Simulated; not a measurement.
# Tl3Tb, PBE0: a self-consistent calculation at fixed positions

Program: an electronic-structure code (development build), plane waves with its own PAW datasets. The cell matches entry 2310452 of the Crystallography Open Database, at 1.005 times its volume per atom.

## Input

Lengths are in Å, energies in eV and positions fractional. Keys for the starting density, mixing and convergence are left out.

```yaml
crystal:
  lattice:
    - [4.68743869, 0.0, 0.0]
    - [0.0, 4.68743869, 0.0]
    - [0.0, 0.0, 4.68743869]
  atoms:
    - { symbol: Tl, position: [0.0, 0.5, 0.5] }
    - { symbol: Tl, position: [0.5, 0.0, 0.5] }
    - { symbol: Tl, position: [0.5, 0.5, 0.0] }
    - { symbol: Tb, position: [0.0, 0.0, 0.0], spin: 6.0 }
kpoints:
  mp_grid: { grid: [2, 2, 2], shift: [0, 0, 0] }
magnetization:
  spin_polarized: true
scf:
  occupations: { method: fermi_dirac }
hamiltonian:
  pseudopotentials: { kind: paw }
  xc: pbe0
basis:
  ecutwfc: 420
```

## Result

The hybrid ran on the mesh above. Its free energy and density were then corrected to a 4×4×4 mesh, by adding the change that a PBE run showed between the two meshes.

- Free energy: -44278.9426 eV per cell, -11069.7356 eV per atom (its zero depends on the PAW datasets)
- Valence electrons: 58
- Spin: collinear
- Total spin moment of the cell: about 5.7 μB

Electrons near each atom are the smooth valence density's integral over a sphere (radii in Å: Tl 1.40, Tb 1.40). The spheres may overlap, only waves up to 11 Å⁻¹ are summed, and the values aren't ionic charges. The spin moments are the program's own, from other spheres that don't overlap.

| Atom | Electrons | Spin moment, μB |
|---|---|---|
| Tl 1 | 11.35 | -0.03 |
| Tl 2 | 11.33 | 0.06 |
| Tl 3 | 11.35 | -0.03 |
| Tb 4 | 16.65 | 6.17 |

Long-wave Fourier components of the smooth valence density, as its integral over the cell times exp(-iG·r), in electrons:

| h k l | d, Å | Re | Im |
|---|---|---|---|
| 0 0 1 | 4.687 | 5.15 | 0.00 |
| 0 1 0 | 4.687 | 5.07 | 0.00 |
| 1 0 0 | 4.687 | 5.15 | 0.00 |
| 0 1 1 | 3.314 | 4.56 | 0.00 |
| 0 1 -1 | 3.314 | 4.56 | 0.00 |
| 1 0 1 | 3.314 | 4.56 | 0.00 |
| 1 0 -1 | 3.314 | 4.56 | 0.00 |
| 1 1 0 | 3.314 | 4.56 | 0.00 |
| 1 -1 0 | 3.314 | 4.56 | 0.00 |
| 1 1 1 | 2.706 | 28.8 | 0.00 |
| 1 1 -1 | 2.706 | 28.8 | 0.00 |
| 1 -1 1 | 2.706 | 28.8 | 0.00 |
| 1 -1 -1 | 2.706 | 28.8 | 0.00 |
| 0 0 2 | 2.344 | 24.2 | 0.00 |

This state isn't known to be the ground state. A hybrid can settle in a wrong state on a partly filled d or f shell, so these values are doubtful.
